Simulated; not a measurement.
# RhTe2, a composed functional: a self-consistent calculation at fixed positions

Program: an electronic-structure code (development build), plane waves with its own PAW datasets. The cell is strained, with displaced atoms. It was generated, and needn't be a real material.

## Input

Lengths are in Å, energies in eV and positions fractional. Keys for the starting density, mixing and convergence are left out.

```yaml
crystal:
  lattice:
    - [3.86567, -0.001051, -0.043716]
    - [-1.933746, 3.431216, 0.000842]
    - [-0.060535, -0.033604, 5.348707]
  atoms:
    - { symbol: Rh, position: [0.99405, 0.98524, 0.996706] }
    - { symbol: Te, position: [0.324345, 0.648914, 0.261856] }
    - { symbol: Te, position: [0.659986, 0.321305, 0.752043] }
kpoints:
  mp_grid: { grid: [4, 4, 2], shift: [0, 0, 0] }
magnetization:
  spin_polarized: false
scf:
  occupations: { method: fermi_dirac }
hamiltonian:
  pseudopotentials: { kind: paw }
  xc:
    exchange: pbe
    correlation: pbe
    exx: { coeff: 0.358, omega: 0.262 }
basis:
  ecutwfc: 420
```

## Result

The hybrid ran on the mesh above. Its free energy and density were then corrected to a 5×5×4 mesh, by adding the change that a PBE run showed between the two meshes.

- Free energy: -20379.7742 eV per cell, -6793.2581 eV per atom (its zero depends on the PAW datasets)
- Valence electrons: 49
- k-points at the start of the run: 20
- Spin: not polarised

Electrons near each atom are the smooth valence density's integral over a sphere (radii in Å: Rh 1.40, Te 1.40). The spheres may overlap, only waves up to 11 Å⁻¹ are summed, and the values aren't ionic charges.

| Atom | Electrons |
|---|---|
| Rh 1 | 16.51 |
| Te 2 | 14.09 |
| Te 3 | 14.12 |

Long-wave Fourier components of the smooth valence density, as its integral over the cell times exp(-iG·r), in electrons:

| h k l | d, Å | Re | Im |
|---|---|---|---|
| 0 0 1 | 5.347 | 13.8 | 0.33 |
| 0 1 0 | 3.430 | 1.20 | 0.11 |
| 1 -1 0 | 3.369 | 1.70 | -0.20 |
| 1 0 0 | 3.366 | 1.64 | -0.06 |
| 0 1 -1 | 2.904 | -4.70 | -1.34 |
| 1 0 -1 | 2.883 | 26.2 | 1.64 |
| 0 1 1 | 2.871 | 25.9 | 1.95 |
| 1 -1 -1 | 2.868 | -5.07 | -0.78 |
| 1 -1 1 | 2.833 | 25.8 | -1.73 |
| 1 0 1 | 2.816 | -4.96 | 0.51 |
| 0 0 2 | 2.674 | -7.05 | 1.87 |
| 0 1 -2 | 2.122 | 14.5 | 1.70 |
| 1 0 -2 | 2.120 | 12.8 | 0.72 |
| 1 -1 -2 | 2.108 | 14.1 | -0.39 |

This state isn't known to be the ground state.
